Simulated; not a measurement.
# ZrK2B2O6, r2SCAN: a self-consistent calculation at fixed positions

Program: an electronic-structure code (development build), plane waves with its own PAW datasets. The cell is strained, with displaced atoms. It was generated, and needn't be a real material.

## Input

Lengths are in Å, energies in eV and positions fractional. Keys for the starting density, mixing and convergence are left out.

```yaml
crystal:
  lattice:
    - [2.701059, 4.644881, 0.040918]
    - [-2.699166, 4.643788, 0.048771]
    - [-0.009311, -3.038989, 5.722422]
  atoms:
    - { symbol: Zr, position: [0.988967, 0.995312, 0.989474] }
    - { symbol: K, position: [0.233877, 0.185146, 0.641779] }
    - { symbol: K, position: [0.812408, 0.746849, 0.367072] }
    - { symbol: B, position: [0.382242, 0.422369, 0.227647] }
    - { symbol: B, position: [0.615387, 0.61447, 0.797138] }
    - { symbol: O, position: [0.278851, 0.219385, 0.186089] }
    - { symbol: O, position: [0.730416, 0.235255, 0.192307] }
    - { symbol: O, position: [0.240863, 0.711924, 0.200825] }
    - { symbol: O, position: [0.27552, 0.781713, 0.770193] }
    - { symbol: O, position: [0.736699, 0.724103, 0.749934] }
    - { symbol: O, position: [0.745448, 0.301915, 0.801712] }
kpoints:
  mp_grid: { grid: [4, 4, 3], shift: [0.0, 0.5, 0.5] }
magnetization:
  spin_polarized: false
scf:
  occupations: { method: gaussian, width: 0.0383 }
  lower_state_search: "off"
hamiltonian:
  pseudopotentials: { kind: paw }
  xc: r2scan
basis:
  ecutwfc: 500
```

## Result

- Free energy: -11017.7581 eV per cell, -1001.6144 eV per atom (its zero depends on the PAW datasets)
- Energy extrapolated to zero smearing: -11017.7581 eV per cell
- Valence electrons: 72
- k-points at the start of the run: 24
- Spin: not polarised

Electrons near each atom are the smooth valence density's integral over a sphere (radii in Å: Zr 1.40, K 1.40, B 1.15, O 0.95). The spheres may overlap, only waves up to 11 Å⁻¹ are summed, and the values aren't ionic charges.

| Atom | Electrons |
|---|---|
| Zr 1 | 10.52 |
| K 2 | 7.89 |
| K 3 | 7.87 |
| B 4 | 4.43 |
| B 5 | 5.01 |
| O 6 | 5.92 |
| O 7 | 5.79 |
| O 8 | 5.90 |
| O 9 | 5.80 |
| O 10 | 6.04 |
| O 11 | 5.86 |

Long-wave Fourier components of the smooth valence density, as the integral over the cell of the density times exp(-iG·r), in electrons:

| h k l | d, Å | Re | Im |
|---|---|---|---|
| 0 0 1 | 5.752 | 9.19 | 1.63 |
| 0 1 0 | 4.520 | 6.48 | 1.15 |
| 1 0 0 | 4.516 | 5.93 | 0.17 |
| 1 1 -1 | 4.462 | 4.79 | 0.99 |
| 1 1 0 | 4.123 | 6.85 | -2.24 |
| 1 0 -1 | 4.094 | 7.24 | 1.03 |
| 0 1 -1 | 4.084 | 8.39 | -4.62 |
| 0 1 1 | 3.188 | 1.33 | -2.32 |
| 1 0 1 | 3.180 | 0.68 | -1.00 |
| 1 1 -2 | 3.130 | 0.71 | 0.94 |
| 0 0 2 | 2.876 | -20.3 | -3.83 |
| 1 1 1 | 2.796 | 24.7 | 0.85 |
| 1 0 -2 | 2.766 | 21.8 | -1.73 |
| 0 1 -2 | 2.759 | 18.6 | 0.26 |

This state isn't known to be the ground state.
